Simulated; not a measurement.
# Ir3Al3Sr3, PBE: a self-consistent calculation at fixed positions

Program: an electronic-structure code (development build), plane waves with its own PAW datasets. The cell is a known structure type with other elements put in, then strained and with its atoms displaced. It was generated, and needn't be a real material.

## Input

Lengths are in Å, energies in eV and positions fractional. Keys for the starting density, mixing and convergence are left out.

```yaml
crystal:
  lattice:
    - [7.335946, 0.12529, 0.195778]
    - [-3.559469, 6.258912, -0.256181]
    - [0.112795, -0.105306, 4.094214]
  atoms:
    - { symbol: Ir, position: [0.970202, 0.985826, 0.620951] }
    - { symbol: Al, position: [0.317628, 0.991241, 0.964967] }
    - { symbol: Al, position: [0.755817, 0.740438, 0.05764] }
    - { symbol: Al, position: [0.978074, 0.278862, 0.03824] }
    - { symbol: Ir, position: [0.346506, 0.631859, 0.049822] }
    - { symbol: Ir, position: [0.711024, 0.432416, 0.046705] }
    - { symbol: Sr, position: [0.577639, 0.025822, 0.541468] }
    - { symbol: Sr, position: [0.435506, 0.456914, 0.506311] }
    - { symbol: Sr, position: [0.954781, 0.570474, 0.554847] }
kpoints:
  mp_grid: { grid: [3, 3, 5], shift: [0.5, 0.5, 0.0] }
magnetization:
  spin_polarized: false
scf:
  occupations: { method: fermi_dirac }
  lower_state_search: "off"
hamiltonian:
  pseudopotentials: { kind: paw }
  xc: pbe
basis:
  ecutwfc: 420
```

## Result

- Free energy: -48048.6171 eV per cell, -5338.7352 eV per atom (its zero depends on the PAW datasets)
- Energy extrapolated to zero smearing: -48048.5510 eV per cell
- Valence electrons: 90
- k-points at the start of the run: 23
- Spin: not polarised

Electrons near each atom are the smooth valence density's integral over a sphere (radii in Å: Ir 1.40, Al 1.40, Sr 1.40). The spheres may overlap, only waves up to 11 Å⁻¹ are summed, and the values aren't ionic charges.

| Atom | Electrons |
|---|---|
| Ir 1 | 15.86 |
| Al 2 | 1.99 |
| Al 3 | 2.94 |
| Al 4 | 2.08 |
| Ir 5 | 16.04 |
| Ir 6 | 16.43 |
| Sr 7 | 8.28 |
| Sr 8 | 8.43 |
| Sr 9 | 8.49 |

Long-wave Fourier components of the smooth valence density, as its integral over the cell times exp(-iG·r), in electrons:

| h k l | d, Å | Re | Im |
|---|---|---|---|
| 1 0 0 | 6.438 | -2.99 | 8.47 |
| 0 1 0 | 6.312 | -14.5 | 6.46 |
| 1 -1 0 | 6.238 | 3.76 | -0.44 |
| 0 0 1 | 4.086 | 0.38 | 4.75 |
| 1 1 0 | 3.708 | 23.4 | 1.64 |
| 2 -1 0 | 3.662 | 29.3 | -9.71 |
| 1 -2 0 | 3.593 | 18.1 | 8.82 |
| 1 -1 1 | 3.538 | -8.58 | 6.45 |
| 0 1 -1 | 3.514 | -20.5 | -10.2 |
| 1 0 1 | 3.485 | -13.5 | 9.26 |
| 1 0 -1 | 3.415 | -9.85 | -11.8 |
| 0 1 1 | 3.351 | -19.6 | 15.4 |
| 1 -1 -1 | 3.309 | -9.04 | -6.32 |
| 2 0 0 | 3.219 | 6.78 | 11.9 |

This state isn't known to be the ground state.
